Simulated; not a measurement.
# C2PtSr2, PBEsol with spin-orbit coupling: a self-consistent calculation at fixed positions

Program: an electronic-structure code (development build), plane waves with its own PAW datasets. The cell is a known structure type with other elements put in, at an estimated volume. It was generated, and needn't be a real material.

## Input

Lengths are in Å, energies in eV and positions fractional. Keys for the starting density, mixing and convergence are left out.

```yaml
crystal:
  lattice:
    - [5.019179, 0.0, 0.0]
    - [-2.50959, 4.346739, 0.0]
    - [0.0, 0.0, 4.884276]
  atoms:
    - { symbol: C, position: [0.0, 0.0, 0.3794] }
    - { symbol: C, position: [0.0, 0.0, 0.6206] }
    - { symbol: Pt, position: [0.0, 0.0, 0.0] }
    - { symbol: Sr, position: [0.3333, 0.6667, 0.2758] }
    - { symbol: Sr, position: [0.6667, 0.3333, 0.7242] }
kpoints:
  mp_grid: { grid: [4, 4, 4], shift: [0.0, 0.0, 0.5] }
magnetization:
  noncollinear: true
  spin_orbit: true
scf:
  occupations: { method: cold, width: 0.1734 }
hamiltonian:
  pseudopotentials: { kind: paw_fr }
  xc: pbesol
basis:
  ecutwfc: 420
```

## Result

- Free energy: -19896.8720 eV per cell, -3979.3744 eV per atom (its zero depends on the PAW datasets)
- Energy extrapolated to zero smearing: -19896.8642 eV per cell
- Valence electrons: 46
- k-points at the start of the run: 20
- Spin: spinor wavefunctions, with every site's spin moment under 0.01 μB

Electrons near each atom are the smooth valence density's integral over a sphere (radii in Å: C 1.06, Pt 1.40, Sr 1.40). The spheres may overlap, only waves up to 11 Å⁻¹ are summed, and the values aren't ionic charges.

| Atom | Electrons |
|---|---|
| C 1 | 4.76 |
| C 2 | 4.76 |
| Pt 3 | 17.64 |
| Sr 4 | 8.06 |
| Sr 5 | 8.06 |

Long-wave Fourier components of the smooth valence density, as its integral over the cell times exp(-iG·r), in electrons:

| h k l | d, Å | Re | Im |
|---|---|---|---|
| 0 0 1 | 4.884 | 7.97 | 0.00 |
| 1 0 0 | 4.347 | 13.8 | 0.00 |
| 0 1 0 | 4.347 | 13.8 | 0.00 |
| 1 -1 0 | 4.347 | 13.8 | 0.00 |
| 1 0 -1 | 3.247 | 17.2 | 0.00 |
| 0 1 1 | 3.247 | 17.2 | 0.00 |
| 1 -1 1 | 3.247 | 17.2 | 0.00 |
| 1 -1 -1 | 3.247 | 0.02 | 0.00 |
| 1 1 0 | 2.510 | 19.8 | 0.00 |
| 2 -1 0 | 2.510 | 19.8 | 0.00 |
| 1 -2 0 | 2.510 | 19.8 | 0.00 |
| 0 0 2 | 2.442 | 2.25 | 0.00 |
| 1 1 1 | 2.232 | 4.21 | 0.00 |
| 1 1 -1 | 2.232 | 4.21 | 0.00 |

This state isn't known to be the ground state.
